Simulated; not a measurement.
# Lu12Sb4Fe2, r2SCAN: a self-consistent calculation at fixed positions

Program: an electronic-structure code (development build), plane waves with its own PAW datasets. The cell is strained, with displaced atoms. It was generated, and needn't be a real material.

## Input

Lengths are in Å, energies in eV and positions fractional. Keys for the starting density, mixing and convergence are left out.

```yaml
crystal:
  lattice:
    - [7.980706, -0.028111, -0.023857]
    - [-4.026986, 6.792286, 4.0904]
    - [-0.024577, -0.020526, 8.191452]
  atoms:
    - { symbol: Lu, position: [0.621598, 0.015103, 0.238212] }
    - { symbol: Lu, position: [0.602577, 0.992505, 0.741676] }
    - { symbol: Lu, position: [0.407392, 0.40492, 0.060004] }
    - { symbol: Lu, position: [0.391948, 0.391217, 0.550969] }
    - { symbol: Lu, position: [0.996366, 0.606929, 0.442739] }
    - { symbol: Lu, position: [0.002229, 0.60183, 0.950109] }
    - { symbol: Sb, position: [0.331717, 0.656661, 0.153618] }
    - { symbol: Sb, position: [0.342564, 0.660899, 0.650955] }
    - { symbol: Sb, position: [0.657808, 0.335393, 0.330339] }
    - { symbol: Sb, position: [0.675417, 0.329692, 0.842622] }
    - { symbol: Lu, position: [0.236512, 0.002115, 0.983666] }
    - { symbol: Lu, position: [0.250017, 0.001092, 0.504996] }
    - { symbol: Lu, position: [0.767716, 0.758065, 0.120496] }
    - { symbol: Lu, position: [0.755317, 0.772267, 0.615659] }
    - { symbol: Lu, position: [0.993375, 0.239949, 0.376562] }
    - { symbol: Lu, position: [0.991619, 0.223712, 0.899273] }
    - { symbol: Fe, position: [0.002226, 0.007929, 0.24687], spin: 4.0 }
    - { symbol: Fe, position: [0.988316, 0.990492, 0.742007], spin: 4.0 }
kpoints:
  mp_grid: { grid: [3, 3, 3], shift: [0.5, 0.0, 0.5] }
magnetization:
  spin_polarized: true
scf:
  occupations: { method: fermi_dirac, width: 0.0255 }
hamiltonian:
  pseudopotentials: { kind: paw }
  xc: r2scan
basis:
  ecutwfc: 500
```

## Result

- Free energy: -211902.6160 eV per cell, -11772.3676 eV per atom (its zero depends on the PAW datasets)
- Energy extrapolated to zero smearing: -211902.6069 eV per cell
- Valence electrons: 392
- k-points at the start of the run: 14
- Spin: collinear

Electrons near each atom are the smooth valence density's integral over a sphere (radii in Å: Lu 1.40, Sb 1.40, Fe 1.40). The spheres may overlap, only waves up to 11 Å⁻¹ are summed, and the values aren't ionic charges. The spin moments are the program's own, from other spheres that don't overlap.

| Atom | Electrons | Spin moment, μB |
|---|---|---|
| Lu 1 | 22.85 | -0.09 |
| Lu 2 | 22.83 | -0.06 |
| Lu 3 | 22.83 | -0.06 |
| Lu 4 | 22.82 | -0.06 |
| Lu 5 | 22.78 | -0.08 |
| Lu 6 | 22.81 | -0.03 |
| Sb 7 | 13.35 | -0.01 |
| Sb 8 | 13.34 | -0.01 |
| Sb 9 | 13.40 | -0.01 |
| Sb 10 | 13.33 | -0.01 |
| Lu 11 | 22.92 | -0.12 |
| Lu 12 | 22.91 | -0.13 |
| Lu 13 | 22.97 | -0.15 |
| Lu 14 | 23.00 | -0.13 |
| Lu 15 | 22.97 | -0.13 |
| Lu 16 | 22.99 | -0.16 |
| Fe 17 | 15.62 | 2.40 |
| Fe 18 | 15.64 | 2.35 |

Long-wave Fourier components of the smooth valence density, as its integral over the cell times exp(-iG·r), in electrons:

| h k l | d, Å | Re | Im |
|---|---|---|---|
| 0 0 1 | 7.029 | 2.22 | -2.83 |
| 0 1 1 | 6.998 | -7.96 | 6.32 |
| 1 -1 0 | 6.901 | 30.2 | 3.10 |
| 1 0 0 | 6.859 | 27.8 | 6.14 |
| 0 1 0 | 6.788 | 30.3 | -1.47 |
| 1 -1 -1 | 5.733 | -1.08 | 0.15 |
| 1 0 1 | 5.699 | 8.24 | -1.66 |
| 1 -2 -1 | 4.383 | -4.22 | -8.40 |
| 1 -1 1 | 4.383 | -0.06 | -0.47 |
| 1 0 -1 | 4.377 | 1.05 | 5.96 |
| 1 1 1 | 4.346 | 11.5 | -5.48 |
| 0 1 2 | 4.096 | 17.2 | -0.03 |
| 2 -1 0 | 3.990 | -22.7 | -11.8 |
| 0 1 -1 | 3.970 | 4.46 | -9.39 |

This state isn't known to be the ground state.
